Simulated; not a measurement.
# Ru2V2, PBEsol with spin-orbit coupling: a self-consistent calculation at fixed positions

Program: an electronic-structure code (development build), plane waves with its own PAW datasets. The cell is strained, with displaced atoms. It was generated, and needn't be a real material.

## Input

Lengths are in Å, energies in eV and positions fractional. Keys for the starting density, mixing and convergence are left out.

```yaml
crystal:
  lattice:
    - [2.978318, 0.049194, -2.895597]
    - [0.026996, 2.902138, -0.022198]
    - [3.040091, 0.004798, 2.95737]
  atoms:
    - { symbol: Ru, position: [0.0023, 0.988958, 0.994598], spin: 2, spin_axis: [0.71679, 0.00113, 0.69729] }
    - { symbol: Ru, position: [0.502146, 0.01245, 0.497802], spin: 2, spin_axis: [0.71679, 0.00113, 0.69729] }
    - { symbol: V, position: [0.013928, 0.489082, 0.526389], spin: 2, spin_axis: [0.71679, 0.00113, 0.69729] }
    - { symbol: V, position: [0.49734, 0.515055, 0.009365], spin: 2, spin_axis: [0.71679, 0.00113, 0.69729] }
kpoints:
  mp_grid: { grid: [4, 6, 4], shift: [0.5, 0.5, 0.0] }
magnetization:
  noncollinear: true
  spin_orbit: true
scf:
  occupations: { method: fermi_dirac, width: 0.0375 }
hamiltonian:
  pseudopotentials: { kind: paw_fr }
  xc: pbesol
basis:
  ecutwfc: 420
```

## Result

- Free energy: -17407.6124 eV per cell, -4351.9031 eV per atom (its zero depends on the PAW datasets)
- Energy extrapolated to zero smearing: -17407.5994 eV per cell
- Valence electrons: 58
- k-points at the start of the run: 96
- Spin: spinor wavefunctions, with every site's spin moment under 0.01 μB

Electrons near each atom are the smooth valence density's integral over a sphere (radii in Å: Ru 1.40, V 1.40). The spheres may overlap, only waves up to 11 Å⁻¹ are summed, and the values aren't ionic charges.

| Atom | Electrons |
|---|---|
| Ru 1 | 15.57 |
| Ru 2 | 15.55 |
| V 3 | 12.82 |
| V 4 | 12.79 |

Long-wave Fourier components of the smooth valence density, as its integral over the cell times exp(-iG·r), in electrons:

| h k l | d, Å | Re | Im |
|---|---|---|---|
| 0 0 1 | 4.240 | 0.12 | 1.34 |
| 1 0 0 | 4.151 | -0.04 | -1.07 |
| 1 0 1 | 3.008 | 2.90 | 2.68 |
| 1 0 -1 | 2.926 | 2.49 | -2.00 |
| 0 1 0 | 2.901 | 2.42 | 0.13 |
| 1 1 0 | 2.405 | 0.00 | 0.70 |
| 0 1 1 | 2.397 | 0.02 | 1.67 |
| 0 1 -1 | 2.392 | -0.16 | 2.82 |
| 1 -1 0 | 2.352 | 0.03 | 0.71 |
| 0 0 2 | 2.120 | 24.3 | -2.08 |
| 1 1 1 | 2.108 | 24.2 | -1.85 |
| 1 1 -1 | 2.076 | 23.8 | 0.24 |
| 2 0 0 | 2.076 | 23.8 | -1.17 |
| 1 -1 1 | 2.069 | 23.5 | -1.38 |

This state isn't known to be the ground state.
